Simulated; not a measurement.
# Rh3HoB, a composed functional: a self-consistent calculation at fixed positions

Program: an electronic-structure code (development build), plane waves with its own PAW datasets. The cell is a known structure type with other elements put in, at an estimated volume. It was generated, and needn't be a real material.

## Input

Lengths are in Å, energies in eV and positions fractional. Keys for the starting density, mixing and convergence are left out.

```yaml
crystal:
  lattice:
    - [4.035352, 0.0, 0.0]
    - [0.0, 4.035352, 0.0]
    - [0.0, 0.0, 4.035352]
  atoms:
    - { symbol: Rh, position: [0.0, 0.5, 0.5] }
    - { symbol: Rh, position: [0.5, 0.0, 0.5] }
    - { symbol: Rh, position: [0.5, 0.5, 0.0] }
    - { symbol: Ho, position: [0.0, 0.0, 0.0] }
    - { symbol: B, position: [0.5, 0.5, 0.5] }
kpoints:
  mp_grid: { grid: [3, 3, 3], shift: [0, 0, 0] }
magnetization:
  spin_polarized: false
scf:
  occupations: { method: fermi_dirac }
hamiltonian:
  pseudopotentials: { kind: paw }
  xc: { exchange: pbesol, correlation: pbesol, exx: { coeff: 0.198 } }
basis:
  ecutwfc: 420
```

## Result

The hybrid ran on the mesh above. Its free energy and density were then corrected to a 5×5×5 mesh, by adding the change that a PBEsol run showed between the two meshes.

- Free energy: -30446.5788 eV per cell, -6089.3158 eV per atom (its zero depends on the PAW datasets)
- Valence electrons: 75
- Spin: not polarised

Electrons near each atom are the smooth valence density's integral over a sphere (radii in Å: Rh 1.40, Ho 1.40, B 1.15). The spheres may overlap, only waves up to 11 Å⁻¹ are summed, and the values aren't ionic charges.

| Atom | Electrons |
|---|---|
| Rh 1 | 16.75 |
| Rh 2 | 16.76 |
| Rh 3 | 16.75 |
| Ho 4 | 19.07 |
| B 5 | 3.84 |

Long-wave Fourier components of the smooth valence density, as its integral over the cell times exp(-iG·r), in electrons:

| h k l | d, Å | Re | Im |
|---|---|---|---|
| 0 0 1 | 4.035 | 1.04 | 0.00 |
| 0 1 0 | 4.035 | 1.04 | 0.00 |
| 1 0 0 | 4.035 | 1.04 | 0.00 |
| 0 1 1 | 2.853 | 3.94 | 0.00 |
| 0 1 -1 | 2.853 | 3.94 | 0.00 |
| 1 0 1 | 2.853 | 3.94 | 0.00 |
| 1 0 -1 | 2.853 | 3.91 | 0.00 |
| 1 1 0 | 2.853 | 3.94 | 0.00 |
| 1 -1 0 | 2.853 | 3.94 | 0.00 |
| 1 1 1 | 2.330 | 34.7 | 0.00 |
| 1 1 -1 | 2.330 | 34.7 | 0.00 |
| 1 -1 1 | 2.330 | 34.7 | 0.00 |
| 1 -1 -1 | 2.330 | 34.7 | 0.00 |
| 0 0 2 | 2.018 | 30.1 | 0.00 |

This state isn't known to be the ground state.
